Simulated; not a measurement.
# Ru3LuB2, a composed functional +U: a self-consistent calculation at fixed positions

Program: an electronic-structure code (development build), plane waves with its own PAW datasets. The cell matches entry 4331427 of the Crystallography Open Database, at 1.043 times its volume per atom.

## Input

Lengths are in Å, energies in eV and positions fractional. Keys for the starting density, mixing and convergence are left out.

```yaml
crystal:
  lattice:
    - [2.757903, 4.776827, 0.0]
    - [-2.757903, 4.776827, 0.0]
    - [0.0, 0.0, 3.05859]
  atoms:
    - { symbol: Ru, position: [0.5, 0.5, 0.5] }
    - { symbol: Ru, position: [0.5, 0.0, 0.5] }
    - { symbol: Ru, position: [0.0, 0.5, 0.5] }
    - { symbol: Lu, position: [0.0, 0.0, 0.0] }
    - { symbol: B, position: [0.3333, 0.3334, 0.0] }
    - { symbol: B, position: [0.6666, 0.6667, 0.0] }
kpoints:
  mp_grid: { grid: [4, 4, 6], shift: [0.0, 0.0, 0.0] }
magnetization:
  spin_polarized: false
scf:
  occupations: { method: fermi_dirac, width: 0.0113 }
  lower_state_search: "off"
hamiltonian:
  pseudopotentials: { kind: paw }
  xc: { exchange: rpw86, correlation: lda }
  hubbard:
    projectors: all-electron-ortho-atomic
    sites: [{ species: Ru, l: d, u_eff: 2.61 }]
basis:
  ecutwfc: 420
```

## Result

- Free energy: -33116.1692 eV per cell, -5519.3615 eV per atom (its zero depends on the PAW datasets)
- Energy extrapolated to zero smearing: -33116.1672 eV per cell
- Valence electrons: 79
- k-points at the start of the run: 28
- Spin: not polarised

Electrons near each atom are the smooth valence density's integral over a sphere (radii in Å: Ru 1.40, Lu 1.40, B 1.15). The spheres may overlap, only waves up to 11 Å⁻¹ are summed, and the values aren't ionic charges.

| Atom | Electrons |
|---|---|
| Ru 1 | 15.53 |
| Ru 2 | 15.53 |
| Ru 3 | 15.53 |
| Lu 4 | 22.86 |
| B 5 | 3.11 |
| B 6 | 3.11 |

Eigenvalues of the Hubbard occupation matrices (for one spin):

- Ru 1 4d: 0.60 0.68 0.74 0.78 0.89
- Ru 2 4d: 0.60 0.68 0.74 0.78 0.88
- Ru 3 4d: 0.60 0.68 0.74 0.78 0.88

Long-wave Fourier components of the smooth valence density, as its integral over the cell times exp(-iG·r), in electrons:

| h k l | d, Å | Re | Im |
|---|---|---|---|
| 0 1 0 | 4.777 | 5.79 | 0.00 |
| 1 0 0 | 4.777 | 5.79 | 0.00 |
| 1 1 0 | 4.777 | 5.79 | 0.00 |
| 0 0 1 | 3.059 | -9.44 | 0.00 |
| 1 -1 0 | 2.758 | 9.58 | 0.00 |
| 1 2 0 | 2.758 | 9.58 | 0.00 |
| 2 1 0 | 2.758 | 9.58 | 0.00 |
| 0 1 1 | 2.576 | 22.8 | 0.00 |
| 0 1 -1 | 2.576 | 22.8 | 0.00 |
| 1 0 1 | 2.576 | 22.8 | 0.00 |
| 1 0 -1 | 2.576 | 22.8 | 0.00 |
| 1 1 1 | 2.576 | 22.8 | 0.00 |
| 1 1 -1 | 2.576 | 22.8 | 0.00 |
| 0 2 0 | 2.388 | 36.5 | 0.00 |

This state isn't known to be the ground state.
